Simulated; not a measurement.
# Rh2Ge2Sm, PBE: a self-consistent calculation at fixed positions

Program: an electronic-structure code (development build), plane waves with its own PAW datasets. The cell is strained, with displaced atoms. It was generated, and needn't be a real material.

## Input

Lengths are in Å, energies in eV and positions fractional. Keys for the starting density, mixing and convergence are left out.

```yaml
crystal:
  lattice:
    - [-0.039364, 4.120369, -0.015115]
    - [4.102194, -0.039364, 0.016085]
    - [2.011201, 2.059497, -5.091113]
  atoms:
    - { symbol: Rh, position: [0.778804, 0.23107, 0.493013] }
    - { symbol: Rh, position: [0.218215, 0.713402, 0.516495] }
    - { symbol: Ge, position: [0.361907, 0.318273, 0.281394] }
    - { symbol: Ge, position: [0.595883, 0.588869, 0.757331] }
    - { symbol: Sm, position: [0.981757, 0.007049, 0.022533] }
kpoints:
  mp_grid: { grid: [5, 5, 4], shift: [0.5, 0.0, 0.0] }
magnetization:
  spin_polarized: false
scf:
  occupations: { method: fermi_dirac }
  lower_state_search: "off"
hamiltonian:
  pseudopotentials: { kind: paw }
  xc: pbe
basis:
  ecutwfc: 420
```

## Result

- Free energy: -29639.4595 eV per cell, -5927.8919 eV per atom (its zero depends on the PAW datasets)
- Energy extrapolated to zero smearing: -29639.0395 eV per cell
- Valence electrons: 78
- k-points at the start of the run: 51
- Spin: not polarised

Electrons near each atom are the smooth valence density's integral over a sphere (radii in Å: Rh 1.40, Ge 1.40, Sm 1.40). The spheres may overlap, only waves up to 11 Å⁻¹ are summed, and the values aren't ionic charges.

| Atom | Electrons |
|---|---|
| Rh 1 | 16.63 |
| Rh 2 | 16.61 |
| Ge 3 | 13.69 |
| Ge 4 | 13.44 |
| Sm 5 | 13.73 |

Long-wave Fourier components of the smooth valence density, as its integral over the cell times exp(-iG·r), in electrons:

| h k l | d, Å | Re | Im |
|---|---|---|---|
| 0 0 1 | 5.091 | -18.0 | -0.69 |
| 1 0 1 | 3.829 | -5.72 | -0.38 |
| 0 1 0 | 3.815 | -4.59 | -4.89 |
| 1 0 0 | 3.809 | -0.69 | -0.89 |
| 0 1 1 | 3.794 | -5.10 | -4.64 |
| 1 -1 0 | 2.935 | 6.46 | 1.78 |
| 1 1 1 | 2.879 | 6.06 | 1.91 |
| 1 0 2 | 2.629 | 23.0 | -2.95 |
| 0 1 -1 | 2.625 | 22.9 | 6.93 |
| 1 0 -1 | 2.610 | 14.7 | 4.94 |
| 0 1 2 | 2.605 | 22.3 | -1.55 |
| 1 -1 1 | 2.555 | 22.0 | -2.51 |
| 0 0 2 | 2.546 | 8.04 | 1.12 |
| 1 -1 -1 | 2.531 | 25.1 | -0.32 |

This state isn't known to be the ground state.
